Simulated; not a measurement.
# O2Cu2Cs2, r2SCAN +U: a self-consistent calculation at fixed positions

Program: an electronic-structure code (development build), plane waves with its own PAW datasets. The cell is strained, with displaced atoms. It was generated, and needn't be a real material.

## Input

Lengths are in Å, energies in eV and positions fractional. Keys for the starting density, mixing and convergence are left out.

```yaml
crystal:
  lattice:
    - [5.970231, -0.055596, -0.019257]
    - [3.03336, -5.162848, -0.032805]
    - [0.016603, -0.023027, -5.000267]
  atoms:
    - { symbol: O, position: [0.839505, 0.273637, 0.74627] }
    - { symbol: O, position: [0.186884, 0.717427, 0.240758] }
    - { symbol: Cu, position: [0.96041, 0.016172, 0.020429] }
    - { symbol: Cu, position: [0.023071, 0.983821, 0.519922] }
    - { symbol: Cs, position: [0.33134, 0.364805, 0.729607] }
    - { symbol: Cs, position: [0.675506, 0.640792, 0.235475] }
kpoints:
  mp_grid: { grid: [4, 4, 4], shift: [0.0, 0.5, 0.0] }
magnetization:
  spin_polarized: true
scf:
  occupations: { method: fermi_dirac }
hamiltonian:
  pseudopotentials: { kind: paw }
  xc: r2scan
  hubbard:
    projectors: all-electron-ortho-atomic
    sites: [{ species: Cu, l: d, u_eff: 5.0 }]
basis:
  ecutwfc: 500
```

## Result

- Free energy: -25770.8714 eV per cell, -4295.1452 eV per atom (its zero depends on the PAW datasets)
- Energy extrapolated to zero smearing: -25770.8714 eV per cell
- Valence electrons: 68
- k-points at the start of the run: 32
- Spin: collinear, with every site's spin moment under 0.01 μB

Electrons near each atom are the smooth valence density's integral over a sphere (radii in Å: O 0.95, Cu 1.40, Cs 1.40). The spheres may overlap, only waves up to 11 Å⁻¹ are summed, and the values aren't ionic charges.

| Atom | Electrons |
|---|---|
| O 1 | 5.62 |
| O 2 | 5.60 |
| Cu 3 | 18.90 |
| Cu 4 | 18.86 |
| Cs 5 | 6.71 |
| Cs 6 | 6.71 |

Long-wave Fourier components of the smooth valence density, as the integral over the cell of the density times exp(-iG·r), in electrons:

| h k l | d, Å | Re | Im |
|---|---|---|---|
| 1 1 0 | 5.203 | 38.8 | 1.48 |
| 0 1 0 | 5.134 | 24.4 | 0.08 |
| 1 0 0 | 5.119 | 33.3 | 1.43 |
| 0 0 1 | 5.000 | -0.02 | -0.08 |
| 1 1 1 | 3.624 | -1.06 | 2.30 |
| 0 1 1 | 3.598 | 15.9 | -1.92 |
| 1 1 -1 | 3.587 | 1.01 | 2.43 |
| 1 0 1 | 3.579 | -1.15 | 7.05 |
| 1 0 -1 | 3.575 | 0.78 | 5.88 |
| 0 1 -1 | 3.566 | -15.6 | -2.18 |
| 1 2 0 | 2.994 | 28.0 | 1.38 |
| 2 1 0 | 2.985 | 41.6 | 1.42 |
| 1 -1 0 | 2.946 | 24.7 | 2.37 |
| 2 2 0 | 2.602 | 25.5 | 2.78 |

This state isn't known to be the ground state.
